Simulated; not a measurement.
# S6B2Tl2, a composed functional: a self-consistent calculation at fixed positions

Program: an electronic-structure code (development build), plane waves with its own PAW datasets. The cell is a known structure type with other elements put in, at an estimated volume. It was generated, and needn't be a real material.

## Input

Lengths are in Å, energies in eV and positions fractional. Keys for the starting density, mixing and convergence are left out.

```yaml
crystal:
  lattice:
    - [-2.721058, 0.0, 6.146219]
    - [5.894795, 0.0, 0.0]
    - [1.586868, 5.788011, 3.07311]
  atoms:
    - { symbol: S, position: [0.07831, 0.09689, 0.86722] }
    - { symbol: S, position: [0.94553, 0.46411, 0.13278] }
    - { symbol: B, position: [0.7241, 0.8051, 0.0478] }
    - { symbol: B, position: [0.7719, 0.3529, 0.9522] }
    - { symbol: S, position: [0.51661, 0.96001, 0.10538] }
    - { symbol: S, position: [0.62199, 0.56539, 0.89462] }
    - { symbol: S, position: [0.69343, 0.57983, 0.33474] }
    - { symbol: S, position: [0.02817, 0.41457, 0.66526] }
    - { symbol: Tl, position: [0.11348, 0.0855, 0.35108] }
    - { symbol: Tl, position: [0.46456, 0.93658, 0.64892] }
kpoints:
  mp_grid: { grid: [2, 2, 2], shift: [0, 0, 0] }
magnetization:
  spin_polarized: false
scf:
  occupations: { method: fermi_dirac }
hamiltonian:
  pseudopotentials: { kind: paw }
  xc:
    exchange: hjs_pbesol
    correlation: pbesol
    exx: { coeff: 0.178, omega: 0.155 }
basis:
  ecutwfc: 420
```

## Result

The hybrid ran on the mesh above. Its free energy and density were then corrected to a 4×4×3 mesh, by adding the change that a PBEsol run showed between the two meshes.

- Free energy: -28294.2810 eV per cell, -2829.4281 eV per atom (its zero depends on the PAW datasets)
- Valence electrons: 68
- k-points at the start of the run: 6
- Spin: not polarised

Electrons near each atom are the smooth valence density's integral over a sphere (radii in Å: S 1.32, B 1.15, Tl 1.40). The spheres may overlap, only waves up to 11 Å⁻¹ are summed, and the values aren't ionic charges.

| Atom | Electrons |
|---|---|
| S 1 | 5.31 |
| S 2 | 5.31 |
| B 3 | 3.06 |
| B 4 | 3.06 |
| S 5 | 5.49 |
| S 6 | 5.49 |
| S 7 | 5.32 |
| S 8 | 5.32 |
| Tl 9 | 11.14 |
| Tl 10 | 11.14 |

Long-wave Fourier components of the smooth valence density, as the integral over the cell of the density times exp(-iG·r), in electrons:

| h k l | d, Å | Re | Im |
|---|---|---|---|
| 0 0 1 | 5.788 | 1.04 | 0.00 |
| 1 0 0 | 5.428 | 1.01 | 2.02 |
| 1 0 1 | 5.428 | 1.00 | 2.02 |
| 0 1 0 | 4.886 | 9.15 | -1.66 |
| 0 1 1 | 4.886 | -9.15 | 1.66 |
| 1 -1 1 | 3.884 | -4.99 | -9.76 |
| 1 -1 -1 | 3.884 | 4.99 | 9.76 |
| 1 0 -1 | 3.268 | -1.33 | 13.6 |
| 1 0 2 | 3.268 | -1.33 | 13.6 |
| 2 -1 0 | 3.180 | 12.2 | -1.60 |
| 2 -1 1 | 3.180 | -12.2 | 1.60 |
| 0 1 -1 | 3.138 | -3.94 | 0.35 |
| 0 1 2 | 3.138 | 3.94 | -0.35 |
| 2 0 1 | 3.073 | -7.35 | 6.79 |

This state isn't known to be the ground state.
